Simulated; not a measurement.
# K4Bi2S8Nb2, r2SCAN: a self-consistent calculation at fixed positions

Program: an electronic-structure code (development build), plane waves with its own PAW datasets. The cell is a slab in vacuum. It was generated, and needn't be a real material.

## Input

Lengths are in Å, energies in eV and positions fractional. Keys for the starting density, mixing and convergence are left out.

```yaml
crystal:
  lattice:
    - [6.047242, 0.0, 0.0]
    - [-3.033393, -6.839758, 0.0]
    - [0.0, 0.0, 26.45442833]
  atoms:
    - { symbol: K, position: [0.539586, 0.73837, 0.32130727] }
    - { symbol: K, position: [0.980917, 0.754332, 0.44998607] }
    - { symbol: K, position: [0.018759, 0.248048, 0.67790418] }
    - { symbol: K, position: [0.493272, 0.265465, 0.55987134] }
    - { symbol: Bi, position: [0.455176, 0.759103, 0.62673781] }
    - { symbol: Bi, position: [0.965609, 0.254829, 0.3936808] }
    - { symbol: S, position: [0.13006, 0.053892, 0.3427182] }
    - { symbol: S, position: [0.795194, 0.469791, 0.34871843] }
    - { symbol: S, position: [0.362589, 0.470187, 0.44453808] }
    - { symbol: S, position: [0.595787, 0.032199, 0.44571107] }
    - { symbol: S, position: [0.308199, 0.982955, 0.67869274] }
    - { symbol: S, position: [0.679993, 0.556919, 0.65321486] }
    - { symbol: S, position: [0.120143, 0.571543, 0.56487067] }
    - { symbol: S, position: [0.889246, 0.937393, 0.55915213] }
    - { symbol: Nb, position: [0.002468, 0.757357, 0.61947982] }
    - { symbol: Nb, position: [0.512696, 0.255142, 0.40414953] }
kpoints:
  mp_grid: { grid: [3, 3, 1], shift: [0.5, 0.0, 0.0] }
magnetization:
  spin_polarized: false
scf:
  occupations: { method: gaussian, width: 0.0229 }
  lower_state_search: "off"
hamiltonian:
  pseudopotentials: { kind: paw }
  xc: r2scan
efield:
  axis: 3
  dipole_correction: true
basis:
  ecutwfc: 500
```

## Result

- Free energy: -47374.8795 eV per cell, -2960.9300 eV per atom (its zero depends on the PAW datasets)
- Energy extrapolated to zero smearing: -47374.8769 eV per cell
- Valence electrons: 140
- k-points at the start of the run: 5
- Spin: not polarised

Electrons near each atom are the smooth valence density's integral over a sphere (radii in Å: K 1.40, Bi 1.40, S 1.32, Nb 1.40). The spheres may overlap, only waves up to 11 Å⁻¹ are summed, and the values aren't ionic charges.

| Atom | Electrons |
|---|---|
| K 1 | 7.79 |
| K 2 | 7.81 |
| K 3 | 7.80 |
| K 4 | 7.80 |
| Bi 5 | 12.98 |
| Bi 6 | 12.97 |
| S 7 | 5.29 |
| S 8 | 5.46 |
| S 9 | 5.34 |
| S 10 | 5.51 |
| S 11 | 5.35 |
| S 12 | 5.65 |
| S 13 | 5.44 |
| S 14 | 5.31 |
| Nb 15 | 11.81 |
| Nb 16 | 11.62 |

Long-wave Fourier components of the smooth valence density, as its integral over the cell times exp(-iG·r), in electrons:

| h k l | d, Å | Re | Im |
|---|---|---|---|
| 0 0 1 | 26.454 | -101 | 4.34 |
| 0 0 2 | 13.227 | 18.4 | -1.97 |
| 0 0 3 | 8.818 | 45.1 | -6.22 |
| 0 1 0 | 6.840 | -0.16 | 1.97 |
| 0 1 1 | 6.622 | -17.7 | 2.43 |
| 0 1 -1 | 6.622 | 19.7 | -2.20 |
| 0 0 4 | 6.614 | -54.6 | 13.1 |
| 0 1 2 | 6.076 | 31.1 | -5.75 |
| 0 1 -2 | 6.076 | -34.6 | -2.58 |
| 1 -1 0 | 5.534 | 0.92 | -4.92 |
| 1 0 0 | 5.528 | 1.49 | 1.04 |
| 1 -1 1 | 5.417 | 2.55 | 3.93 |
| 1 -1 -1 | 5.417 | -1.86 | 9.35 |
| 1 0 1 | 5.411 | 7.28 | 1.75 |

This state isn't known to be the ground state.
